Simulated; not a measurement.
# Hg2Cr3HfO8, BLYP +U: a self-consistent calculation at fixed positions

Program: an electronic-structure code (development build), plane waves with its own PAW datasets. The cell is a crystal's, with a point defect. It was generated, and needn't be a real material.

## Input

Lengths are in Å, energies in eV and positions fractional. Keys for the starting density, mixing and convergence are left out.

```yaml
crystal:
  lattice:
    - [0.021764, 4.359179, 4.404659]
    - [4.469111, -0.014793, 4.441216]
    - [4.54455, 4.471174, -0.090231]
  atoms:
    - { symbol: Hg, position: [0.368222, 0.367853, 0.376561], spin: 0.0 }
    - { symbol: Hg, position: [0.635357, 0.629909, 0.614608], spin: 0.0 }
    - { symbol: Cr, position: [0.009588, 0.998359, 0.987163], spin: 3.0 }
    - { symbol: Hf, position: [0.52028, 0.012084, 0.989355], spin: 0.0 }
    - { symbol: Cr, position: [0.988019, 0.025959, 0.500772], spin: 3.0 }
    - { symbol: Cr, position: [0.00689, 0.480238, 0.003516], spin: 3.0 }
    - { symbol: O, position: [0.203677, 0.230976, 0.239236], spin: 0.0 }
    - { symbol: O, position: [0.161181, 0.798756, 0.773533], spin: 0.0 }
    - { symbol: O, position: [0.223214, 0.233043, 0.816447], spin: 0.0 }
    - { symbol: O, position: [0.778424, 0.183384, 0.800643], spin: 0.0 }
    - { symbol: O, position: [0.798439, 0.242755, 0.235866], spin: 0.0 }
    - { symbol: O, position: [0.753863, 0.755945, 0.800332], spin: 0.0 }
    - { symbol: O, position: [0.228792, 0.811942, 0.241367], spin: 0.0 }
    - { symbol: O, position: [0.753735, 0.768068, 0.208165], spin: 0.0 }
kpoints:
  mp_grid: { grid: [4, 4, 4], shift: [0.5, 0.5, 0.0] }
magnetization:
  spin_polarized: true
scf:
  occupations: { method: fermi_dirac }
  lower_state_search: "off"
hamiltonian:
  pseudopotentials: { kind: paw }
  xc: blyp
  hubbard:
    projectors: all-electron-ortho-atomic
    sites: [{ species: Cr, l: d, u_eff: 6.64 }]
basis:
  ecutwfc: 420
```

## Result

- Free energy: -58128.9068 eV per cell, -4152.0648 eV per atom (its zero depends on the PAW datasets)
- Energy extrapolated to zero smearing: -58128.8665 eV per cell
- Valence electrons: 156
- k-points at the start of the run: 32
- Spin: collinear
- Total spin moment of the cell: about 9.7 μB

Electrons near each atom are the smooth valence density's integral over a sphere (radii in Å: Hg 1.40, Cr 1.40, Hf 1.40, O 0.95). The spheres may overlap, only waves up to 11 Å⁻¹ are summed, and the values aren't ionic charges. The spin moments are the program's own, from other spheres that don't overlap.

| Atom | Electrons | Spin moment, μB |
|---|---|---|
| Hg 1 | 18.56 | 0.01 |
| Hg 2 | 18.55 | 0.01 |
| Cr 3 | 13.87 | 2.43 |
| Hf 4 | 24.66 | 0.01 |
| Cr 5 | 13.66 | 2.84 |
| Cr 6 | 13.70 | 2.53 |
| O 7 | 5.81 | -0.03 |
| O 8 | 5.74 | -0.06 |
| O 9 | 5.78 | -0.04 |
| O 10 | 5.88 | -0.01 |
| O 11 | 5.72 | -0.05 |
| O 12 | 5.76 | -0.02 |
| O 13 | 5.68 | -0.07 |
| O 14 | 5.76 | -0.04 |

Long-wave Fourier components of the smooth valence density, as its integral over the cell times exp(-iG·r), in electrons:

| h k l | d, Å | Re | Im |
|---|---|---|---|
| 0 0 1 | 5.259 | 18.3 | 0.61 |
| 0 1 0 | 5.143 | 19.3 | -5.14 |
| 1 1 1 | 5.119 | -16.9 | 4.18 |
| 1 0 0 | 5.085 | 0.21 | 3.50 |
| 0 1 1 | 4.495 | 10.3 | 2.01 |
| 1 1 0 | 4.466 | -12.1 | -0.88 |
| 1 0 1 | 4.420 | -9.89 | 2.41 |
| 0 1 -1 | 3.187 | 36.9 | -4.84 |
| 1 0 -1 | 3.187 | 19.9 | 1.06 |
| 1 1 2 | 3.186 | -37.0 | 1.50 |
| 1 2 1 | 3.150 | -35.9 | 8.86 |
| 1 -1 0 | 3.118 | 20.6 | 3.56 |
| 2 1 1 | 3.098 | -20.9 | -2.17 |
| 0 1 2 | 2.737 | 37.7 | 2.02 |

This state isn't known to be the ground state.
